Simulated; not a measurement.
# ZnRh, r2SCAN with spin-orbit coupling: a self-consistent calculation at fixed positions

Program: an electronic-structure code (development build), plane waves with its own PAW datasets. The cell is a known structure type with other elements put in, at an estimated volume. It was generated, and needn't be a real material.

## Input

Lengths are in Å, energies in eV and positions fractional. Keys for the starting density, mixing and convergence are left out.

```yaml
crystal:
  lattice:
    - [2.861056, 0.0, 0.0]
    - [0.0, 2.861056, 0.0]
    - [0.0, 0.0, 2.861056]
  atoms:
    - { symbol: Zn, position: [0.5, 0.5, 0.5] }
    - { symbol: Rh, position: [0.0, 0.0, 0.0] }
kpoints:
  mp_grid: { grid: [6, 6, 6], shift: [0.5, 0.5, 0.5] }
magnetization:
  noncollinear: true
  spin_orbit: true
scf:
  occupations: { method: fermi_dirac }
hamiltonian:
  pseudopotentials: { kind: paw_fr }
  xc: r2scan
basis:
  ecutwfc: 500
```

## Result

- Free energy: -9732.4088 eV per cell, -4866.2044 eV per atom (its zero depends on the PAW datasets)
- Energy extrapolated to zero smearing: -9732.3927 eV per cell
- Valence electrons: 29
- k-points at the start of the run: 10
- Spin: spinor wavefunctions, with every site's spin moment under 0.01 μB

Electrons near each atom are the smooth valence density's integral over a sphere (radii in Å: Zn 1.40, Rh 1.40). The spheres may overlap, only waves up to 11 Å⁻¹ are summed, and the values aren't ionic charges.

| Atom | Electrons |
|---|---|
| Zn 1 | 12.11 |
| Rh 2 | 16.65 |

Long-wave Fourier components of the smooth valence density, as its integral over the cell times exp(-iG·r), in electrons:

| h k l | d, Å | Re | Im |
|---|---|---|---|
| 0 0 1 | 2.861 | 2.07 | 0.00 |
| 0 1 0 | 2.861 | 2.07 | 0.00 |
| 1 0 0 | 2.861 | 2.07 | 0.00 |
| 0 1 1 | 2.023 | 13.2 | 0.00 |
| 0 1 -1 | 2.023 | 13.2 | 0.00 |
| 1 0 1 | 2.023 | 13.2 | 0.00 |
| 1 0 -1 | 2.023 | 13.2 | 0.00 |
| 1 1 0 | 2.023 | 13.2 | 0.00 |
| 1 -1 0 | 2.023 | 13.2 | 0.00 |
| 1 1 1 | 1.652 | -0.62 | 0.00 |
| 1 1 -1 | 1.652 | -0.62 | 0.00 |
| 1 -1 1 | 1.652 | -0.62 | 0.00 |
| 1 -1 -1 | 1.652 | -0.62 | 0.00 |
| 0 0 2 | 1.431 | 7.88 | 0.00 |

This state isn't known to be the ground state.
